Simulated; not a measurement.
# F3La, PBE: a self-consistent calculation at fixed positions

Program: an electronic-structure code (development build), plane waves with its own PAW datasets. The cell is a known structure type with other elements put in, at an estimated volume. It was generated, and needn't be a real material.

## Input

Lengths are in Å, energies in eV and positions fractional. Keys for the starting density, mixing and convergence are left out.

```yaml
crystal:
  lattice:
    - [4.293601, 0.0, 0.0]
    - [0.0, 4.293601, 0.0]
    - [0.0, 0.0, 4.293601]
  atoms:
    - { symbol: F, position: [0.5, 0.0, 0.0] }
    - { symbol: F, position: [0.0, 0.5, 0.0] }
    - { symbol: F, position: [0.0, 0.0, 0.5] }
    - { symbol: La, position: [0.0, 0.0, 0.0] }
kpoints:
  mp_grid: { grid: [4, 4, 4], shift: [0.5, 0.5, 0.5] }
magnetization:
  spin_polarized: false
scf:
  occupations: { method: cold, width: 0.0801 }
  lower_state_search: "off"
hamiltonian:
  pseudopotentials: { kind: paw }
  xc: pbe
basis:
  ecutwfc: 420
```

## Result

- Free energy: -8681.5206 eV per cell, -2170.3802 eV per atom (its zero depends on the PAW datasets)
- Energy extrapolated to zero smearing: -8681.5206 eV per cell
- Valence electrons: 32
- k-points at the start of the run: 4
- Spin: not polarised

Electrons near each atom are the smooth valence density's integral over a sphere (radii in Å: F 0.96, La 1.40). The spheres may overlap, only waves up to 11 Å⁻¹ are summed, and the values aren't ionic charges.

| Atom | Electrons |
|---|---|
| F 1 | 6.81 |
| F 2 | 6.81 |
| F 3 | 6.81 |
| La 4 | 8.73 |

Long-wave Fourier components of the smooth valence density, as the integral over the cell of the density times exp(-iG·r), in electrons:

| h k l | d, Å | Re | Im |
|---|---|---|---|
| 0 0 1 | 4.294 | 12.8 | 0.00 |
| 0 1 0 | 4.294 | 12.8 | 0.00 |
| 1 0 0 | 4.294 | 12.8 | 0.00 |
| 0 1 1 | 3.036 | -1.35 | 0.00 |
| 0 1 -1 | 3.036 | -1.35 | 0.00 |
| 1 0 1 | 3.036 | -1.35 | 0.00 |
| 1 0 -1 | 3.036 | -1.35 | 0.00 |
| 1 1 0 | 3.036 | -1.35 | 0.00 |
| 1 -1 0 | 3.036 | -1.35 | 0.00 |
| 1 1 1 | 2.479 | -11.8 | 0.00 |
| 1 1 -1 | 2.479 | -11.8 | 0.00 |
| 1 -1 1 | 2.479 | -11.8 | 0.00 |
| 1 -1 -1 | 2.479 | -11.8 | 0.00 |
| 0 0 2 | 2.147 | 15.0 | 0.00 |

This state isn't known to be the ground state.
